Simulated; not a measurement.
# Ti2O6La2, r2SCAN +U: a self-consistent calculation at fixed positions

Program: an electronic-structure code (development build), plane waves with its own PAW datasets. The cell is a known structure type with other elements put in, at an estimated volume. It was generated, and needn't be a real material.

## Input

Lengths are in Å, energies in eV and positions fractional. Keys for the starting density, mixing and convergence are left out.

```yaml
crystal:
  lattice:
    - [0.0, 4.12105695, 4.12105695]
    - [4.12105695, 0.0, 4.12105695]
    - [4.12105695, 4.12105695, 0.0]
  symmetry: { detect: false, time_reversal: true }
  atoms:
    - { symbol: Ti, position: [0.0, 0.0, 0.0], spin: 1.0 }
    - { symbol: Ti, position: [0.5, 0.5, 0.5], spin: 1.0 }
    - { symbol: O, position: [0.75, 0.25, 0.25] }
    - { symbol: O, position: [0.25, 0.75, 0.75] }
    - { symbol: O, position: [0.25, 0.75, 0.25] }
    - { symbol: O, position: [0.75, 0.25, 0.75] }
    - { symbol: O, position: [0.25, 0.25, 0.75] }
    - { symbol: O, position: [0.75, 0.75, 0.25] }
    - { symbol: La, position: [0.25, 0.25, 0.25] }
    - { symbol: La, position: [0.75, 0.75, 0.75] }
kpoints:
  mp_grid: { grid: [4, 4, 4], shift: [0.0, 0.0, 0.0] }
magnetization:
  spin_polarized: true
scf:
  occupations: { method: fermi_dirac }
hamiltonian:
  pseudopotentials: { kind: paw }
  xc: r2scan
  hubbard:
    projectors: all-electron-ortho-atomic
    sites: [{ species: Ti, l: d, u_eff: 2.25 }]
basis:
  ecutwfc: 500
```

## Result

- Free energy: -20964.2714 eV per cell, -2096.4271 eV per atom (its zero depends on the PAW datasets)
- Energy extrapolated to zero smearing: -20964.2602 eV per cell
- Valence electrons: 82
- k-points at the start of the run: 36
- Spin: collinear
- Total spin moment of the cell: about 2.0 μB

Electrons near each atom are the smooth valence density's integral over a sphere (radii in Å: Ti 1.40, O 0.95, La 1.40). The spheres may overlap, only waves up to 11 Å⁻¹ are summed, and the values aren't ionic charges. The spin moments are the program's own, from other spheres that don't overlap.

| Atom | Electrons | Spin moment, μB |
|---|---|---|
| Ti 1 | 11.36 | 0.69 |
| Ti 2 | 11.36 | 0.69 |
| O 3 | 5.70 | 0.00 |
| O 4 | 5.70 | 0.00 |
| O 5 | 5.70 | 0.00 |
| O 6 | 5.70 | 0.00 |
| O 7 | 5.70 | -0.01 |
| O 8 | 5.70 | -0.01 |
| La 9 | 7.95 | 0.04 |
| La 10 | 7.95 | 0.04 |

Long-wave Fourier components of the smooth valence density, as its integral over the cell times exp(-iG·r), in electrons:

| h k l | d, Å | Re | Im |
|---|---|---|---|
| 0 0 1 | 4.759 | 0.02 | 0.00 |
| 0 1 1 | 4.121 | 16.2 | 0.00 |
| 1 0 1 | 4.121 | 16.2 | 0.00 |
| 1 1 0 | 4.121 | 16.3 | 0.00 |
| 0 1 -1 | 2.914 | 12.6 | 0.00 |
| 1 0 -1 | 2.914 | 12.6 | 0.00 |
| 1 1 2 | 2.914 | 12.7 | 0.00 |
| 1 -1 0 | 2.914 | 12.5 | 0.00 |
| 1 2 1 | 2.914 | 12.7 | 0.00 |
| 2 1 1 | 2.914 | 12.7 | 0.00 |
| 0 1 2 | 2.485 | 0.14 | 0.00 |
| 1 0 2 | 2.485 | 0.13 | 0.00 |
| 1 1 -1 | 2.485 | -0.04 | 0.00 |
| 1 2 0 | 2.485 | -0.10 | 0.00 |

This state isn't known to be the ground state.
